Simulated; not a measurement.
# Ca2As2, HSE06: a self-consistent calculation at fixed positions

Program: an electronic-structure code (development build), plane waves with its own PAW datasets. The cell is a known structure type with other elements put in, at an estimated volume. It was generated, and needn't be a real material.

## Input

Lengths are in Å, energies in eV and positions fractional. Keys for the starting density, mixing and convergence are left out.

```yaml
crystal:
  lattice:
    - [4.107284, 0.0, 0.0]
    - [2.053642, -5.798072, 0.0]
    - [0.0, 0.0, -4.710522]
  atoms:
    - { symbol: Ca, position: [0.1424, 0.7152, 0.75] }
    - { symbol: Ca, position: [0.8576, 0.2848, 0.25] }
    - { symbol: As, position: [0.426, 0.148, 0.75] }
    - { symbol: As, position: [0.574, 0.852, 0.25] }
kpoints:
  mp_grid: { grid: [3, 2, 3], shift: [0, 0, 0] }
magnetization:
  spin_polarized: false
scf:
  occupations: { method: fermi_dirac }
hamiltonian:
  pseudopotentials: { kind: paw }
  xc: hse06
basis:
  ecutwfc: 420
```

## Result

The hybrid ran on the mesh above. Its free energy and density were then corrected to a 5×3×4 mesh, by adding the change that a PBE run showed between the two meshes.

- Free energy: -13352.9099 eV per cell, -3338.2275 eV per atom (its zero depends on the PAW datasets)
- Valence electrons: 50
- k-points at the start of the run: 8
- Spin: not polarised

Electrons near each atom are the smooth valence density's integral over a sphere (radii in Å: Ca 1.40, As 1.40). The spheres may overlap, only waves up to 11 Å⁻¹ are summed, and the values aren't ionic charges.

| Atom | Electrons |
|---|---|
| Ca 1 | 8.33 |
| Ca 2 | 8.33 |
| As 3 | 13.88 |
| As 4 | 13.88 |

Long-wave Fourier components of the smooth valence density, as the integral over the cell of the density times exp(-iG·r), in electrons:

| h k l | d, Å | Re | Im |
|---|---|---|---|
| 0 1 0 | 5.798 | 12.5 | 0.00 |
| 1 0 0 | 3.872 | -12.4 | 0.00 |
| 1 1 0 | 3.872 | -12.4 | 0.00 |
| 0 1 1 | 3.656 | 5.65 | 0.00 |
| 0 1 -1 | 3.656 | -5.65 | 0.00 |
| 1 0 1 | 2.991 | 17.6 | 0.00 |
| 1 0 -1 | 2.991 | -17.6 | 0.00 |
| 1 1 1 | 2.991 | -17.6 | 0.00 |
| 1 1 -1 | 2.991 | 17.6 | 0.00 |
| 0 2 0 | 2.899 | -15.5 | 0.00 |
| 1 2 0 | 2.815 | -12.8 | 0.00 |
| 1 -1 0 | 2.815 | -12.8 | 0.00 |
| 0 2 1 | 2.469 | 20.5 | 0.00 |
| 0 2 -1 | 2.469 | -20.5 | 0.00 |

This state isn't known to be the ground state.
